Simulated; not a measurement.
# SeBr2, r2SCAN: a self-consistent calculation at fixed positions

Program: an electronic-structure code (development build), plane waves with its own PAW datasets. The cell is a known structure type with other elements put in, at an estimated volume. It was generated, and needn't be a real material.

## Input

Lengths are in Å, energies in eV and positions fractional. Keys for the starting density, mixing and convergence are left out.

```yaml
crystal:
  lattice:
    - [0.0, 3.852794, 3.852794]
    - [3.852794, 0.0, 3.852794]
    - [3.852794, 3.852794, 0.0]
  atoms:
    - { symbol: Se, position: [0.0, 0.0, 0.0] }
    - { symbol: Br, position: [0.25, 0.25, 0.25] }
    - { symbol: Br, position: [0.75, 0.75, 0.75] }
kpoints:
  mp_grid: { grid: [4, 4, 4], shift: [0.0, 0.0, 0.0] }
magnetization:
  spin_polarized: false
scf:
  occupations: { method: fermi_dirac }
  lower_state_search: "off"
hamiltonian:
  pseudopotentials: { kind: paw }
  xc: r2scan
basis:
  ecutwfc: 500
```

## Result

- Free energy: -11061.3251 eV per cell, -3687.1084 eV per atom (its zero depends on the PAW datasets)
- Energy extrapolated to zero smearing: -11061.2189 eV per cell
- Valence electrons: 30
- k-points at the start of the run: 8
- Spin: not polarised

Electrons near each atom are the smooth valence density's integral over a sphere (radii in Å: Se 1.40, Br 1.40). The spheres may overlap, only waves up to 11 Å⁻¹ are summed, and the values aren't ionic charges.

| Atom | Electrons |
|---|---|
| Se 1 | 14.34 |
| Br 2 | 5.78 |
| Br 3 | 5.78 |

Long-wave Fourier components of the smooth valence density, as its integral over the cell times exp(-iG·r), in electrons:

| h k l | d, Å | Re | Im |
|---|---|---|---|
| 0 1 0 | 4.449 | 12.9 | 0.00 |
| 1 0 0 | 4.449 | 12.9 | 0.00 |
| 0 0 1 | 4.449 | 12.9 | 0.00 |
| 1 1 1 | 4.449 | 12.9 | 0.00 |
| 1 1 0 | 3.853 | 4.17 | 0.00 |
| 0 1 1 | 3.853 | 4.17 | 0.00 |
| 1 0 1 | 3.853 | 4.17 | 0.00 |
| 1 -1 0 | 2.724 | 14.6 | 0.00 |
| 0 1 -1 | 2.724 | 14.6 | 0.00 |
| 1 0 -1 | 2.724 | 14.6 | 0.00 |
| 1 2 1 | 2.724 | 14.6 | 0.00 |
| 2 1 1 | 2.724 | 14.6 | 0.00 |
| 1 1 2 | 2.724 | 14.6 | 0.00 |
| 1 -1 1 | 2.323 | 8.86 | 0.00 |

This state isn't known to be the ground state.
